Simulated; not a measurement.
# S8Cr5Au, r2SCAN +U: a self-consistent calculation at fixed positions

Program: an electronic-structure code (development build), plane waves with its own PAW datasets. The cell is a known structure type with other elements put in, at an estimated volume. It was generated, and needn't be a real material.

## Input

Lengths are in Å, energies in eV and positions fractional. Keys for the starting density, mixing and convergence are left out.

```yaml
crystal:
  lattice:
    - [0.0, 3.350303, 0.0]
    - [8.64936, -1.675151, 0.0]
    - [2.162904, 0.0, -8.072052]
  atoms:
    - { symbol: S, position: [0.0849, 0.1698, 0.1769] }
    - { symbol: S, position: [0.9151, 0.8302, 0.8231] }
    - { symbol: S, position: [0.239, 0.478, 0.843] }
    - { symbol: S, position: [0.761, 0.522, 0.157] }
    - { symbol: Cr, position: [0.0, 0.0, 0.0] }
    - { symbol: Cr, position: [0.3428, 0.6856, 0.9783] }
    - { symbol: Cr, position: [0.6572, 0.3144, 0.0217] }
    - { symbol: Cr, position: [0.2945, 0.589, 0.3372] }
    - { symbol: Cr, position: [0.7055, 0.411, 0.6628] }
    - { symbol: S, position: [0.5754, 0.1508, 0.8437] }
    - { symbol: S, position: [0.4246, 0.8492, 0.1563] }
    - { symbol: S, position: [0.1685, 0.337, 0.51] }
    - { symbol: S, position: [0.8315, 0.663, 0.49] }
    - { symbol: Au, position: [0.5, 0.0, 0.5] }
kpoints:
  mp_grid: { grid: [6, 2, 3], shift: [0.5, 0.0, 0.5] }
magnetization:
  spin_polarized: false
scf:
  occupations: { method: fermi_dirac }
  lower_state_search: "off"
hamiltonian:
  pseudopotentials: { kind: paw }
  xc: r2scan
  hubbard:
    projectors: all-electron-ortho-atomic
    sites: [{ species: Cr, l: d, u_eff: 5.15 }]
basis:
  ecutwfc: 500
```

## Result

- Free energy: -37302.6633 eV per cell, -2664.4760 eV per atom (its zero depends on the PAW datasets)
- Energy extrapolated to zero smearing: -37302.5592 eV per cell
- Valence electrons: 137
- k-points at the start of the run: 18
- Spin: not polarised

Electrons near each atom are the smooth valence density's integral over a sphere (radii in Å: S 1.32, Cr 1.40, Au 1.40). The spheres may overlap, only waves up to 11 Å⁻¹ are summed, and the values aren't ionic charges.

| Atom | Electrons |
|---|---|
| S 1 | 5.48 |
| S 2 | 5.48 |
| S 3 | 5.59 |
| S 4 | 5.59 |
| Cr 5 | 13.74 |
| Cr 6 | 13.75 |
| Cr 7 | 13.75 |
| Cr 8 | 13.70 |
| Cr 9 | 13.70 |
| S 10 | 5.61 |
| S 11 | 5.61 |
| S 12 | 5.50 |
| S 13 | 5.50 |
| Au 14 | 17.48 |

Eigenvalues of the Hubbard occupation matrices (for one spin):

- Cr 5 3d: 0.15 0.18 0.46 0.63 0.97
- Cr 6 3d: 0.10 0.27 0.29 0.90 0.92
- Cr 7 3d: 0.10 0.27 0.29 0.90 0.92
- Cr 8 3d: 0.11 0.23 0.42 0.71 0.97
- Cr 9 3d: 0.11 0.23 0.42 0.71 0.97

Long-wave Fourier components of the smooth valence density, as its integral over the cell times exp(-iG·r), in electrons:

| h k l | d, Å | Re | Im |
|---|---|---|---|
| 0 1 0 | 8.355 | -6.51 | 0.00 |
| 0 0 1 | 8.072 | 13.6 | 0.00 |
| 0 1 1 | 6.742 | 11.0 | 0.00 |
| 0 1 -1 | 5.174 | -6.48 | 0.00 |
| 0 2 1 | 4.178 | -36.1 | 0.00 |
| 0 2 0 | 4.177 | 17.2 | 0.00 |
| 0 1 2 | 4.070 | 5.29 | 0.00 |
| 0 0 2 | 4.036 | 33.5 | 0.00 |
| 0 2 2 | 3.371 | 23.4 | 0.00 |
| 0 2 -1 | 3.371 | -2.82 | 0.00 |
| 0 1 -2 | 3.314 | 32.5 | 0.00 |
| 1 0 0 | 3.285 | -15.9 | 0.00 |
| 1 -1 0 | 3.285 | -15.9 | 0.00 |
| 1 0 1 | 3.098 | -2.30 | 0.00 |

A later search on this cell and these settings reached a state 6.3 meV per atom lower, so the state above isn't the ground state.
